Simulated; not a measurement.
# S8Ge2Hg2Cu4, a composed functional: a self-consistent calculation at fixed positions

Program: an electronic-structure code (development build), plane waves with its own PAW datasets. The cell is a slab in vacuum. It was generated, and needn't be a real material.

## Input

Lengths are in Å, energies in eV and positions fractional. Keys for the starting density, mixing and convergence are left out.

```yaml
crystal:
  lattice:
    - [5.670534, 0.0, 0.0]
    - [2.530252, 5.784621, 0.0]
    - [0.0, 0.0, 25.74585584]
  atoms:
    - { symbol: S, position: [0.366967, 0.873543, 0.37266123] }
    - { symbol: S, position: [0.143437, 0.27879, 0.56015696] }
    - { symbol: S, position: [0.096267, 0.450504, 0.41425027] }
    - { symbol: S, position: [0.839662, 0.923254, 0.59525224] }
    - { symbol: S, position: [0.730429, 0.052922, 0.46342972] }
    - { symbol: S, position: [0.530261, 0.497796, 0.64072735] }
    - { symbol: S, position: [0.577007, 0.288591, 0.33015022] }
    - { symbol: S, position: [0.391668, 0.689508, 0.50832282] }
    - { symbol: Ge, position: [0.41529, 0.191985, 0.39898171] }
    - { symbol: Ge, position: [0.208741, 0.606084, 0.5780943] }
    - { symbol: Hg, position: [0.823248, 0.396087, 0.48146106] }
    - { symbol: Hg, position: [0.64396, 0.776847, 0.66984978] }
    - { symbol: Cu, position: [0.136436, 0.778698, 0.44182407] }
    - { symbol: Cu, position: [0.941555, 0.188155, 0.62230121] }
    - { symbol: Cu, position: [0.707766, 0.589349, 0.35979591] }
    - { symbol: Cu, position: [0.51711, 0.995287, 0.53682408] }
kpoints:
  mp_grid: { grid: [4, 3, 1], shift: [0.0, 0.5, 0.0] }
magnetization:
  spin_polarized: false
scf:
  occupations: { method: cold, width: 0.2702 }
  lower_state_search: "off"
hamiltonian:
  pseudopotentials: { kind: paw }
  xc: { exchange: r2scan, correlation: pbesol }
efield:
  axis: 3
  dipole_correction: true
  amplitude: -0.139
basis:
  ecutwfc: 500
```

## Result

- Free energy: -70113.3121 eV per cell, -4382.0820 eV per atom (its zero depends on the PAW datasets)
- Energy extrapolated to zero smearing: -70113.3163 eV per cell
- Valence electrons: 192
- k-points at the start of the run: 7
- Spin: not polarised

Electrons near each atom are the smooth valence density's integral over a sphere (radii in Å: S 1.32, Ge 1.40, Hg 1.40, Cu 1.40). The spheres may overlap, only waves up to 11 Å⁻¹ are summed, and the values aren't ionic charges.

| Atom | Electrons |
|---|---|
| S 1 | 5.53 |
| S 2 | 5.54 |
| S 3 | 5.85 |
| S 4 | 5.58 |
| S 5 | 5.48 |
| S 6 | 5.52 |
| S 7 | 5.30 |
| S 8 | 5.57 |
| Ge 9 | 13.71 |
| Ge 10 | 13.15 |
| Hg 11 | 18.67 |
| Hg 12 | 18.68 |
| Cu 13 | 18.78 |
| Cu 14 | 18.78 |
| Cu 15 | 18.52 |
| Cu 16 | 18.72 |

Long-wave Fourier components of the smooth valence density, as its integral over the cell times exp(-iG·r), in electrons:

| h k l | d, Å | Re | Im |
|---|---|---|---|
| 0 0 1 | 25.746 | -152 | 6.07 |
| 0 0 2 | 12.873 | 63.2 | -3.75 |
| 0 0 3 | 8.582 | 13.9 | -5.19 |
| 0 0 4 | 6.436 | -38.4 | 11.0 |
| 0 1 0 | 5.785 | -4.55 | 11.1 |
| 0 1 1 | 5.644 | -2.90 | 8.58 |
| 0 1 -1 | 5.644 | 6.18 | -19.1 |
| 0 1 2 | 5.276 | 3.59 | -23.2 |
| 0 1 -2 | 5.276 | 5.58 | 12.8 |
| 1 0 0 | 5.195 | -11.4 | 21.0 |
| 0 0 5 | 5.149 | 18.5 | -7.55 |
| 1 0 1 | 5.093 | -2.93 | -2.32 |
| 1 0 -1 | 5.093 | 10.8 | -16.1 |
| 1 1 0 | 4.984 | -6.69 | -20.5 |

This state isn't known to be the ground state.
